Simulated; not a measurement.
# Ge6Ni6Pr3, PBEsol: a self-consistent calculation at fixed positions

Program: an electronic-structure code (development build), plane waves with its own PAW datasets. The cell is a slab in vacuum. It was generated, and needn't be a real material.

## Input

Lengths are in Å, energies in eV and positions fractional. Keys for the starting density, mixing and convergence are left out.

```yaml
crystal:
  lattice:
    - [5.490857, 0.0, 0.0]
    - [1.433402, 3.865415, 0.0]
    - [0.0, 0.0, 27.25042995]
  atoms:
    - { symbol: Ge, position: [0.396318, 0.258767, 0.36486848] }
    - { symbol: Ge, position: [0.632508, 0.076004, 0.50211547] }
    - { symbol: Ge, position: [0.870286, 0.863157, 0.63642963] }
    - { symbol: Ge, position: [0.922297, 0.505229, 0.3979162] }
    - { symbol: Ge, position: [0.184801, 0.284615, 0.53244782] }
    - { symbol: Ge, position: [0.40947, 0.096588, 0.67113591] }
    - { symbol: Ni, position: [0.734312, 0.055694, 0.41636152] }
    - { symbol: Ni, position: [0.970168, 0.862666, 0.55356457] }
    - { symbol: Ni, position: [0.20503, 0.673984, 0.68807832] }
    - { symbol: Ni, position: [0.60539, 0.667217, 0.34799385] }
    - { symbol: Ni, position: [0.830797, 0.498692, 0.48216649] }
    - { symbol: Ni, position: [0.096727, 0.261589, 0.61834998] }
    - { symbol: Pr, position: [0.0269, 0.989564, 0.31192168] }
    - { symbol: Pr, position: [0.276337, 0.780048, 0.44921411] }
    - { symbol: Pr, position: [0.524894, 0.576377, 0.5819047] }
kpoints:
  mp_grid: { grid: [4, 5, 1], shift: [0.0, 0.5, 0.0] }
magnetization:
  spin_polarized: false
scf:
  occupations: { method: fermi_dirac }
  lower_state_search: "off"
hamiltonian:
  pseudopotentials: { kind: paw }
  xc: pbesol
efield:
  axis: 3
  dipole_correction: true
basis:
  ecutwfc: 420
```

## Result

- Free energy: -80878.6437 eV per cell, -5391.9096 eV per atom (its zero depends on the PAW datasets)
- Energy extrapolated to zero smearing: -80877.8978 eV per cell
- Valence electrons: 231
- k-points at the start of the run: 11
- Spin: not polarised

Electrons near each atom are the smooth valence density's integral over a sphere (radii in Å: Ge 1.40, Ni 1.38, Pr 1.40). The spheres may overlap, only waves up to 11 Å⁻¹ are summed, and the values aren't ionic charges.

| Atom | Electrons |
|---|---|
| Ge 1 | 13.27 |
| Ge 2 | 13.49 |
| Ge 3 | 13.29 |
| Ge 4 | 13.60 |
| Ge 5 | 13.43 |
| Ge 6 | 13.21 |
| Ni 7 | 18.08 |
| Ni 8 | 18.01 |
| Ni 9 | 17.58 |
| Ni 10 | 17.90 |
| Ni 11 | 17.98 |
| Ni 12 | 17.96 |
| Pr 13 | 10.41 |
| Pr 14 | 10.51 |
| Pr 15 | 10.52 |

Long-wave Fourier components of the smooth valence density, as its integral over the cell times exp(-iG·r), in electrons:

| h k l | d, Å | Re | Im |
|---|---|---|---|
| 0 0 1 | 27.250 | -173 | 6.43 |
| 0 0 2 | 13.625 | 49.4 | -3.64 |
| 0 0 3 | 9.084 | 37.5 | -5.37 |
| 0 0 4 | 6.813 | -40.1 | 7.94 |
| 0 0 5 | 5.450 | -4.36 | 2.46 |
| 1 0 0 | 5.148 | 21.3 | 7.68 |
| 1 0 1 | 5.059 | 12.5 | -0.85 |
| 1 0 -1 | 5.059 | -50.3 | -31.6 |
| 1 0 2 | 4.816 | -21.6 | 3.58 |
| 1 0 -2 | 4.816 | 49.9 | 54.0 |
| 0 0 6 | 4.542 | 32.3 | -16.6 |
| 1 0 3 | 4.479 | 5.95 | -1.13 |
| 1 0 -3 | 4.479 | -25.5 | -46.7 |
| 1 0 4 | 4.107 | 5.13 | -5.44 |

This state isn't known to be the ground state.
